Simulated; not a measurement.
# K2Sb2Al2O7, r2SCAN: a self-consistent calculation at fixed positions

Program: an electronic-structure code (development build), plane waves with its own PAW datasets. The cell is strained, with displaced atoms. It was generated, and needn't be a real material.

## Input

Lengths are in Å, energies in eV and positions fractional. Keys for the starting density, mixing and convergence are left out.

```yaml
crystal:
  lattice:
    - [5.714175, -0.067315, 0.024258]
    - [-2.915384, 4.941838, -0.035108]
    - [0.034648, -0.037898, 8.120802]
  atoms:
    - { symbol: K, position: [0.324433, 0.668193, 0.58915] }
    - { symbol: K, position: [0.665217, 0.328986, 0.410718] }
    - { symbol: Sb, position: [0.341012, 0.676145, 0.156354] }
    - { symbol: Sb, position: [0.662495, 0.331496, 0.84618] }
    - { symbol: Al, position: [0.003565, 0.003216, 0.209415] }
    - { symbol: Al, position: [0.996662, 0.99714, 0.787641] }
    - { symbol: O, position: [0.169598, 0.834705, 0.288466] }
    - { symbol: O, position: [0.159768, 0.327247, 0.291139] }
    - { symbol: O, position: [0.658998, 0.826511, 0.290281] }
    - { symbol: O, position: [0.834568, 0.181361, 0.716962] }
    - { symbol: O, position: [0.342496, 0.171478, 0.710798] }
    - { symbol: O, position: [0.844462, 0.672834, 0.714803] }
    - { symbol: O, position: [0.999768, 0.00077, 0.999657] }
kpoints:
  mp_grid: { grid: [4, 4, 3], shift: [0.5, 0.5, 0.0] }
magnetization:
  spin_polarized: false
scf:
  occupations: { method: fermi_dirac }
  lower_state_search: "off"
hamiltonian:
  pseudopotentials: { kind: paw }
  xc: r2scan
basis:
  ecutwfc: 500
```

## Result

- Free energy: -21156.0137 eV per cell, -1627.3857 eV per atom (its zero depends on the PAW datasets)
- Energy extrapolated to zero smearing: -21156.0137 eV per cell
- Valence electrons: 96
- k-points at the start of the run: 24
- Spin: not polarised

Electrons near each atom are the smooth valence density's integral over a sphere (radii in Å: K 1.40, Sb 1.40, Al 1.40, O 0.95). The spheres may overlap, only waves up to 11 Å⁻¹ are summed, and the values aren't ionic charges.

| Atom | Electrons |
|---|---|
| K 1 | 7.82 |
| K 2 | 7.82 |
| Sb 3 | 13.48 |
| Sb 4 | 13.58 |
| Al 5 | 4.50 |
| Al 6 | 4.44 |
| O 7 | 5.80 |
| O 8 | 5.80 |
| O 9 | 5.83 |
| O 10 | 5.82 |
| O 11 | 5.82 |
| O 12 | 5.83 |
| O 13 | 5.87 |

Long-wave Fourier components of the smooth valence density, as the integral over the cell of the density times exp(-iG·r), in electrons:

| h k l | d, Å | Re | Im |
|---|---|---|---|
| 0 0 1 | 8.120 | 0.29 | -0.01 |
| 1 -1 0 | 4.989 | -5.81 | -0.66 |
| 0 1 0 | 4.907 | -4.04 | -0.07 |
| 1 0 0 | 4.887 | -5.01 | -0.21 |
| 1 -1 1 | 4.274 | 23.8 | -0.42 |
| 1 -1 -1 | 4.228 | -14.8 | 0.40 |
| 0 1 -1 | 4.217 | -14.7 | 0.84 |
| 1 0 1 | 4.192 | -14.8 | 1.35 |
| 0 1 1 | 4.183 | 23.2 | -0.71 |
| 1 0 -1 | 4.183 | 21.8 | 0.03 |
| 0 0 2 | 4.060 | -26.6 | 0.86 |
| 1 -1 2 | 3.168 | 19.6 | 0.69 |
| 0 1 -2 | 3.142 | -18.8 | -0.02 |
| 1 -1 -2 | 3.131 | -17.2 | -0.48 |

This state isn't known to be the ground state.
